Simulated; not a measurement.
# Pd4Zr2, PBE: a self-consistent calculation at fixed positions

Program: an electronic-structure code (development build), plane waves with its own PAW datasets. The cell is a known structure type with other elements put in, then strained and with its atoms displaced. It was generated, and needn't be a real material.

## Input

Lengths are in Å, energies in eV and positions fractional. Keys for the starting density, mixing and convergence are left out.

```yaml
crystal:
  lattice:
    - [-0.028777, 3.503897, 3.51169]
    - [3.454602, -0.020284, 3.503198]
    - [3.486836, 3.527637, -0.052518]
  atoms:
    - { symbol: Pd, position: [0.618363, 0.632412, 0.619831] }
    - { symbol: Pd, position: [0.129237, 0.628738, 0.614338] }
    - { symbol: Pd, position: [0.636073, 0.638979, 0.123476] }
    - { symbol: Pd, position: [0.643658, 0.130217, 0.629543] }
    - { symbol: Zr, position: [0.998177, 0.021848, 0.987534] }
    - { symbol: Zr, position: [0.262717, 0.253128, 0.255274] }
kpoints:
  mp_grid: { grid: [5, 5, 5], shift: [0.5, 0.0, 0.0] }
magnetization:
  spin_polarized: false
scf:
  occupations: { method: fermi_dirac }
  lower_state_search: "off"
hamiltonian:
  pseudopotentials: { kind: paw }
  xc: pbe
basis:
  ecutwfc: 420
```

## Result

- Free energy: -36259.5818 eV per cell, -6043.2636 eV per atom (its zero depends on the PAW datasets)
- Energy extrapolated to zero smearing: -36259.4892 eV per cell
- Valence electrons: 96
- k-points at the start of the run: 63
- Spin: not polarised

Electrons near each atom are the smooth valence density's integral over a sphere (radii in Å: Pd 1.40, Zr 1.40). The spheres may overlap, only waves up to 11 Å⁻¹ are summed, and the values aren't ionic charges.

| Atom | Electrons |
|---|---|
| Pd 1 | 18.04 |
| Pd 2 | 18.00 |
| Pd 3 | 17.98 |
| Pd 4 | 18.02 |
| Zr 5 | 10.25 |
| Zr 6 | 10.25 |

Long-wave Fourier components of the smooth valence density, as the integral over the cell of the density times exp(-iG·r), in electrons:

| h k l | d, Å | Re | Im |
|---|---|---|---|
| 0 0 1 | 4.100 | -12.9 | 12.0 |
| 1 0 0 | 4.064 | -11.3 | 13.2 |
| 0 1 0 | 4.050 | -10.9 | 12.0 |
| 1 1 1 | 4.019 | -13.9 | -8.77 |
| 1 1 0 | 3.533 | 0.47 | -0.19 |
| 1 0 1 | 3.526 | -0.66 | 1.57 |
| 0 1 1 | 3.485 | 2.19 | -0.09 |
| 0 1 -1 | 2.511 | 9.14 | -1.60 |
| 1 0 -1 | 2.503 | 9.23 | 0.40 |
| 2 1 1 | 2.480 | 8.36 | -6.66 |
| 1 1 2 | 2.479 | 8.89 | -1.03 |
| 1 -1 0 | 2.477 | 9.03 | 2.30 |
| 1 2 1 | 2.460 | 8.83 | -1.60 |
| 1 1 -1 | 2.145 | 12.5 | -17.8 |

This state isn't known to be the ground state.
